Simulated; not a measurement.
# BaAg2S4Sb, PBEsol: a self-consistent calculation at fixed positions

Program: an electronic-structure code (development build), plane waves with its own PAW datasets. The cell is a known structure type with other elements put in, at an estimated volume. It was generated, and needn't be a real material.

## Input

Lengths are in Å, energies in eV and positions fractional. Keys for the starting density, mixing and convergence are left out.

```yaml
crystal:
  lattice:
    - [-3.434141, 3.434141, 4.208144]
    - [3.434141, -3.434141, 4.208144]
    - [3.434141, 3.434141, -4.208144]
  atoms:
    - { symbol: Ba, position: [0.0, 0.0, 0.0] }
    - { symbol: Ag, position: [0.75, 0.25, 0.5] }
    - { symbol: Ag, position: [0.25, 0.75, 0.5] }
    - { symbol: S, position: [0.857, 0.459, 0.0] }
    - { symbol: S, position: [0.541, 0.541, 0.398] }
    - { symbol: S, position: [0.459, 0.857, 0.0] }
    - { symbol: S, position: [0.143, 0.143, 0.602] }
    - { symbol: Sb, position: [0.5, 0.5, 0.0] }
kpoints:
  mp_grid: { grid: [4, 4, 4], shift: [0.5, 0.5, 0.5] }
magnetization:
  spin_polarized: false
scf:
  occupations: { method: fermi_dirac, width: 0.091 }
  lower_state_search: "off"
hamiltonian:
  pseudopotentials: { kind: paw }
  xc: pbesol
basis:
  ecutwfc: 420
```

## Result

- Free energy: -30859.0626 eV per cell, -3857.3828 eV per atom (its zero depends on the PAW datasets)
- Energy extrapolated to zero smearing: -30859.0131 eV per cell
- Valence electrons: 87
- k-points at the start of the run: 11
- Spin: not polarised

Electrons near each atom are the smooth valence density's integral over a sphere (radii in Å: Ba 1.40, Ag 1.40, S 1.32, Sb 1.40). The spheres may overlap, only waves up to 11 Å⁻¹ are summed, and the values aren't ionic charges.

| Atom | Electrons |
|---|---|
| Ba 1 | 7.32 |
| Ag 2 | 18.00 |
| Ag 3 | 18.00 |
| S 4 | 5.38 |
| S 5 | 5.38 |
| S 6 | 5.38 |
| S 7 | 5.38 |
| Sb 8 | 13.39 |

Long-wave Fourier components of the smooth valence density, as its integral over the cell times exp(-iG·r), in electrons:

| h k l | d, Å | Re | Im |
|---|---|---|---|
| 0 1 0 | 5.321 | -8.69 | 0.00 |
| 0 1 -1 | 5.321 | -8.69 | 0.00 |
| 1 0 0 | 5.321 | -8.69 | 0.00 |
| 1 0 -1 | 5.321 | -8.69 | 0.00 |
| 0 0 1 | 4.857 | -12.4 | 0.00 |
| 1 -1 0 | 4.857 | -12.4 | 0.00 |
| 1 1 -1 | 4.208 | -20.4 | 0.00 |
| 1 -1 1 | 3.434 | 31.2 | 0.00 |
| 1 -1 -1 | 3.434 | 31.2 | 0.00 |
| 2 0 -1 | 3.180 | 38.7 | 9.56 |
| 0 2 -1 | 3.180 | 38.7 | 9.56 |
| 1 1 0 | 3.180 | 38.7 | -9.56 |
| 1 1 -2 | 3.180 | 38.7 | -9.56 |
| 0 1 1 | 2.885 | -4.01 | 4.75 |

This state isn't known to be the ground state.
